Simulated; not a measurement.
# Sc2Cd6, r2SCAN0: a self-consistent calculation at fixed positions

Program: an electronic-structure code (development build), plane waves with its own PAW datasets. The cell is strained, with displaced atoms. It was generated, and needn't be a real material.

## Input

Lengths are in Å, energies in eV and positions fractional. Keys for the starting density, mixing and convergence are left out.

```yaml
crystal:
  lattice:
    - [3.140118, 5.406688, 0.032009]
    - [-3.149391, 5.412042, 0.011824]
    - [0.015475, 0.019402, 4.850673]
  atoms:
    - { symbol: Sc, position: [0.319918, 0.311703, 0.273965] }
    - { symbol: Sc, position: [0.687144, 0.651831, 0.753571] }
    - { symbol: Cd, position: [0.847252, 0.822425, 0.219229] }
    - { symbol: Cd, position: [0.18179, 0.667549, 0.73003] }
    - { symbol: Cd, position: [0.350788, 0.822774, 0.258948] }
    - { symbol: Cd, position: [0.181368, 0.158887, 0.775822] }
    - { symbol: Cd, position: [0.848151, 0.320824, 0.277058] }
    - { symbol: Cd, position: [0.663897, 0.176585, 0.772212] }
kpoints:
  mp_grid: { grid: [2, 2, 2], shift: [0, 0, 0] }
magnetization:
  spin_polarized: false
scf:
  occupations: { method: fermi_dirac }
hamiltonian:
  pseudopotentials: { kind: paw }
  xc: r2scan0
basis:
  ecutwfc: 500
```

## Result

The hybrid ran on the mesh above. Its free energy and density were then corrected to a 4×4×4 mesh, by adding the change that an r2SCAN run showed between the two meshes.

- Free energy: -53888.6292 eV per cell, -6736.0787 eV per atom (its zero depends on the PAW datasets)
- Valence electrons: 142
- k-points at the start of the run: 8
- Spin: not polarised

Electrons near each atom are the smooth valence density's integral over a sphere (radii in Å: Sc 1.40, Cd 1.40). The spheres may overlap, only waves up to 11 Å⁻¹ are summed, and the values aren't ionic charges.

| Atom | Electrons |
|---|---|
| Sc 1 | 9.38 |
| Sc 2 | 9.36 |
| Cd 3 | 18.85 |
| Cd 4 | 18.86 |
| Cd 5 | 18.86 |
| Cd 6 | 18.89 |
| Cd 7 | 18.88 |
| Cd 8 | 18.84 |

Long-wave Fourier components of the smooth valence density, as its integral over the cell times exp(-iG·r), in electrons:

| h k l | d, Å | Re | Im |
|---|---|---|---|
| 0 1 0 | 5.441 | 7.86 | -0.55 |
| 1 0 0 | 5.433 | 8.15 | -2.16 |
| 1 1 0 | 5.409 | 7.57 | -2.31 |
| 0 0 1 | 4.851 | 1.31 | 0.16 |
| 1 0 1 | 3.636 | 13.6 | 0.25 |
| 1 1 1 | 3.626 | -17.9 | 5.56 |
| 0 1 -1 | 3.623 | -8.29 | 0.65 |
| 0 1 1 | 3.618 | 19.4 | -1.22 |
| 1 0 -1 | 3.601 | -13.1 | 6.58 |
| 1 1 -1 | 3.597 | 10.5 | 0.03 |
| 1 -1 0 | 3.145 | -15.0 | -0.90 |
| 1 2 0 | 3.131 | -15.4 | 1.28 |
| 2 1 0 | 3.126 | -15.3 | 2.57 |
| 0 2 0 | 2.721 | -48.2 | -3.99 |

This state isn't known to be the ground state.
